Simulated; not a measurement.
# Co2F2Fe, PBE +U: a self-consistent calculation at fixed positions

Program: an electronic-structure code (development build), plane waves with its own PAW datasets. The cell is a known structure type with other elements put in, at an estimated volume. It was generated, and needn't be a real material.

## Input

Lengths are in Å, energies in eV and positions fractional. Keys for the starting density, mixing and convergence are left out.

```yaml
crystal:
  lattice:
    - [3.30805838, 0.0, 0.0]
    - [-1.65402919, 2.86486442, 0.0]
    - [0.0, 0.0, 5.6982451]
  atoms:
    - { symbol: Co, position: [0.33333, 0.66667, 0.3773] }
    - { symbol: Co, position: [0.66667, 0.33333, 0.6227] }
    - { symbol: F, position: [0.33333, 0.66667, 0.7346] }
    - { symbol: F, position: [0.66667, 0.33333, 0.2654] }
    - { symbol: Fe, position: [0.0, 0.0, 0.0] }
kpoints:
  mp_grid: { grid: [6, 6, 3], shift: [0.0, 0.0, 0.0] }
magnetization:
  spin_polarized: true
  magnetic_field: 2.32
scf:
  occupations: { method: fermi_dirac }
hamiltonian:
  pseudopotentials: { kind: paw }
  xc: pbe
  hubbard:
    projectors: all-electron-ortho-atomic
    sites: [{ species: Fe, l: d, u_eff: 2.9 }]
basis:
  ecutwfc: 420
```

## Result

- Free energy: -16341.3658 eV per cell, -3268.2732 eV per atom (its zero depends on the PAW datasets)
- Energy extrapolated to zero smearing: -16341.2819 eV per cell
- Valence electrons: 64
- k-points at the start of the run: 56 (the crystal's symmetry wasn't imposed)
- Spin: collinear
- Total spin moment of the cell: about 7.3 μB

Electrons near each atom are the smooth valence density's integral over a sphere (radii in Å: Co 1.39, F 0.96, Fe 1.40). The spheres may overlap, only waves up to 11 Å⁻¹ are summed, and the values aren't ionic charges. The spin moments are the program's own, from other spheres that don't overlap.

| Atom | Electrons | Spin moment, μB |
|---|---|---|
| Co 1 | 16.96 | 1.92 |
| Co 2 | 16.96 | 1.92 |
| F 3 | 6.79 | 0.09 |
| F 4 | 6.79 | 0.09 |
| Fe 5 | 14.99 | 3.03 |

Eigenvalues of the Hubbard occupation matrices (spin up; spin down):

- Fe 5 3d: 0.99 0.99 0.99 0.99 0.99; 0.03 0.03 0.04 0.82 0.82

Long-wave Fourier components of the smooth valence density, as its integral over the cell times exp(-iG·r), in electrons:

| h k l | d, Å | Re | Im |
|---|---|---|---|
| 0 0 1 | 5.698 | -9.07 | 0.00 |
| 0 1 0 | 2.865 | -6.40 | 0.00 |
| 1 0 0 | 2.865 | -6.40 | 0.00 |
| 1 -1 0 | 2.865 | -6.40 | 0.00 |
| 0 0 2 | 2.849 | 1.72 | 0.00 |
| 0 1 1 | 2.560 | 24.5 | 0.00 |
| 0 1 -1 | 2.560 | 13.5 | 0.00 |
| 1 0 1 | 2.560 | 13.5 | 0.00 |
| 1 0 -1 | 2.560 | 24.5 | 0.00 |
| 1 -1 1 | 2.560 | 24.5 | 0.00 |
| 1 -1 -1 | 2.560 | 13.5 | 0.00 |
| 0 1 2 | 2.020 | -3.19 | 0.00 |
| 0 1 -2 | 2.020 | 27.7 | 0.00 |
| 1 0 2 | 2.020 | 27.7 | 0.00 |

This state isn't known to be the ground state.
